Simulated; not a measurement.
# H3LiEu, PBE: a self-consistent calculation at fixed positions

Program: an electronic-structure code (development build), plane waves with its own PAW datasets. The cell is strained, with displaced atoms. It was generated, and needn't be a real material.

## Input

Lengths are in Å, energies in eV and positions fractional. Keys for the starting density, mixing and convergence are left out.

```yaml
crystal:
  lattice:
    - [3.933916, -0.00104, -0.008583]
    - [-0.00104, 3.619438, 0.000273]
    - [-0.008583, 0.000273, 3.843837]
  atoms:
    - { symbol: H, position: [0.49221, 0.034043, 0.980725] }
    - { symbol: H, position: [0.011522, 0.447166, 0.02724] }
    - { symbol: H, position: [0.023086, 0.971198, 0.506705] }
    - { symbol: Li, position: [0.001032, 0.992429, 0.994988] }
    - { symbol: Eu, position: [0.512981, 0.502396, 0.496627] }
kpoints:
  mp_grid: { grid: [5, 5, 5], shift: [0.0, 0.5, 0.0] }
magnetization:
  spin_polarized: false
scf:
  occupations: { method: fermi_dirac }
  lower_state_search: "off"
hamiltonian:
  pseudopotentials: { kind: paw }
  xc: pbe
basis:
  ecutwfc: 420
```

## Result

- Free energy: -9014.3344 eV per cell, -1802.8669 eV per atom (its zero depends on the PAW datasets)
- Energy extrapolated to zero smearing: -9013.9584 eV per cell
- Valence electrons: 23
- k-points at the start of the run: 63
- Spin: not polarised

Electrons near each atom are the smooth valence density's integral over a sphere (radii in Å: H 0.66, Li 1.40, Eu 1.40). The spheres may overlap, only waves up to 11 Å⁻¹ are summed, and the values aren't ionic charges.

| Atom | Electrons |
|---|---|
| H 1 | 0.63 |
| H 2 | 0.64 |
| H 3 | 0.63 |
| Li 4 | 3.15 |
| Eu 5 | 14.73 |

Long-wave Fourier components of the smooth valence density, as its integral over the cell times exp(-iG·r), in electrons:

| h k l | d, Å | Re | Im |
|---|---|---|---|
| 1 0 0 | 3.934 | -8.71 | 0.72 |
| 0 0 1 | 3.844 | -8.63 | -0.19 |
| 0 1 0 | 3.619 | -8.23 | -0.04 |
| 1 0 -1 | 2.755 | 10.0 | -0.79 |
| 1 0 1 | 2.743 | 10.0 | -0.66 |
| 1 -1 0 | 2.664 | 9.72 | -0.80 |
| 1 1 0 | 2.663 | 9.70 | -0.80 |
| 0 1 1 | 2.635 | 9.60 | -0.08 |
| 0 1 -1 | 2.635 | 9.65 | -1.01 |
| 1 -1 -1 | 2.193 | -6.85 | 0.67 |
| 1 1 -1 | 2.192 | -6.78 | 0.70 |
| 1 -1 1 | 2.187 | -6.71 | 0.57 |
| 1 1 1 | 2.186 | -6.85 | 0.61 |
| 2 0 0 | 1.967 | 8.56 | -1.12 |

This state isn't known to be the ground state.
